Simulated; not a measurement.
# VO7KCr2H2, a composed functional +U: a self-consistent calculation at fixed positions

Program: an electronic-structure code (development build), plane waves with its own PAW datasets. The cell is a stack of two films. It was generated, and needn't be a real material.

## Input

Lengths are in Å, energies in eV and positions fractional. Keys for the starting density, mixing and convergence are left out.

```yaml
crystal:
  lattice:
    - [4.530973, -0.019991, 0.035108]
    - [-0.018717, 4.245884, 0.008013]
    - [0.060908, 0.014848, 7.874446]
  atoms:
    - { symbol: V, position: [0.176854, 0.833615, 0.122985], spin: 2.0 }
    - { symbol: O, position: [0.722029, 0.854965, 0.100237] }
    - { symbol: O, position: [0.207563, 0.35329, 0.12056] }
    - { symbol: O, position: [0.213121, 0.864585, 0.329158] }
    - { symbol: K, position: [0.722703, 0.326888, 0.334245] }
    - { symbol: Cr, position: [0.094245, 0.285567, 0.596736], spin: 3.0 }
    - { symbol: Cr, position: [0.622031, 0.794079, 0.842166], spin: 3.0 }
    - { symbol: O, position: [0.50103, 0.524102, 0.626289] }
    - { symbol: O, position: [0.006448, 0.54403, 0.863641] }
    - { symbol: O, position: [0.762933, 0.049372, 0.628144] }
    - { symbol: O, position: [0.279776, 0.055084, 0.832852] }
    - { symbol: H, position: [0.650535, 0.258977, 0.607886] }
    - { symbol: H, position: [0.130699, 0.821087, 0.855219] }
kpoints:
  mp_grid: { grid: [4, 4, 3], shift: [0.0, 0.0, 0.5] }
magnetization:
  spin_polarized: true
scf:
  occupations: { method: cold, width: 0.0594 }
hamiltonian:
  pseudopotentials: { kind: paw }
  xc:
    exchange: { pbe: { weight: 1.0, kappa: 0.929, mu: 0.1022 } }
    correlation: pbe
  hubbard:
    projectors: all-electron-ortho-atomic
    sites:
      - { species: Cr, l: d, u_eff: 4.34 }
      - { species: V, l: d, u_eff: 2.32 }
basis:
  ecutwfc: 420
```

## Result

- Free energy: -14980.0835 eV per cell, -1152.3141 eV per atom (its zero depends on the PAW datasets)
- Energy extrapolated to zero smearing: -14980.0833 eV per cell
- Valence electrons: 94
- k-points at the start of the run: 26
- Spin: collinear
- Total spin moment of the cell: about 6.0 μB

Electrons near each atom are the smooth valence density's integral over a sphere (radii in Å: V 1.40, O 0.95, K 1.40, Cr 1.40, H 0.66). The spheres may overlap, only waves up to 11 Å⁻¹ are summed, and the values aren't ionic charges. The spin moments are the program's own, from other spheres that don't overlap.

| Atom | Electrons | Spin moment, μB |
|---|---|---|
| V 1 | 12.93 | 0.59 |
| O 2 | 5.53 | -0.18 |
| O 3 | 5.44 | -0.50 |
| O 4 | 5.64 | -0.13 |
| K 5 | 7.93 | 0.01 |
| Cr 6 | 13.36 | 2.79 |
| Cr 7 | 13.43 | 2.53 |
| O 8 | 5.58 | -0.26 |
| O 9 | 5.53 | -0.30 |
| O 10 | 5.85 | -0.09 |
| O 11 | 5.66 | -0.12 |
| H 12 | 1.02 | 0.00 |
| H 13 | 0.80 | 0.01 |

Long-wave Fourier components of the smooth valence density, as its integral over the cell times exp(-iG·r), in electrons:

| h k l | d, Å | Re | Im |
|---|---|---|---|
| 0 0 1 | 7.874 | 5.51 | 9.49 |
| 1 0 0 | 4.530 | 5.79 | -6.04 |
| 0 1 0 | 4.246 | 5.96 | 5.28 |
| 1 0 1 | 3.953 | -8.76 | -9.32 |
| 0 0 2 | 3.937 | -7.97 | -11.0 |
| 1 0 -1 | 3.901 | 5.90 | 0.74 |
| 0 1 1 | 3.743 | 8.83 | 20.2 |
| 0 1 -1 | 3.731 | 4.09 | 23.9 |
| 1 -1 0 | 3.112 | 1.46 | 9.09 |
| 1 1 0 | 3.084 | -5.39 | -10.2 |
| 1 0 2 | 2.995 | -4.77 | -9.96 |
| 1 0 -2 | 2.949 | 14.1 | 7.67 |
| 1 -1 1 | 2.902 | -16.7 | 4.47 |
| 0 1 2 | 2.892 | -13.1 | -4.34 |

This state isn't known to be the ground state.
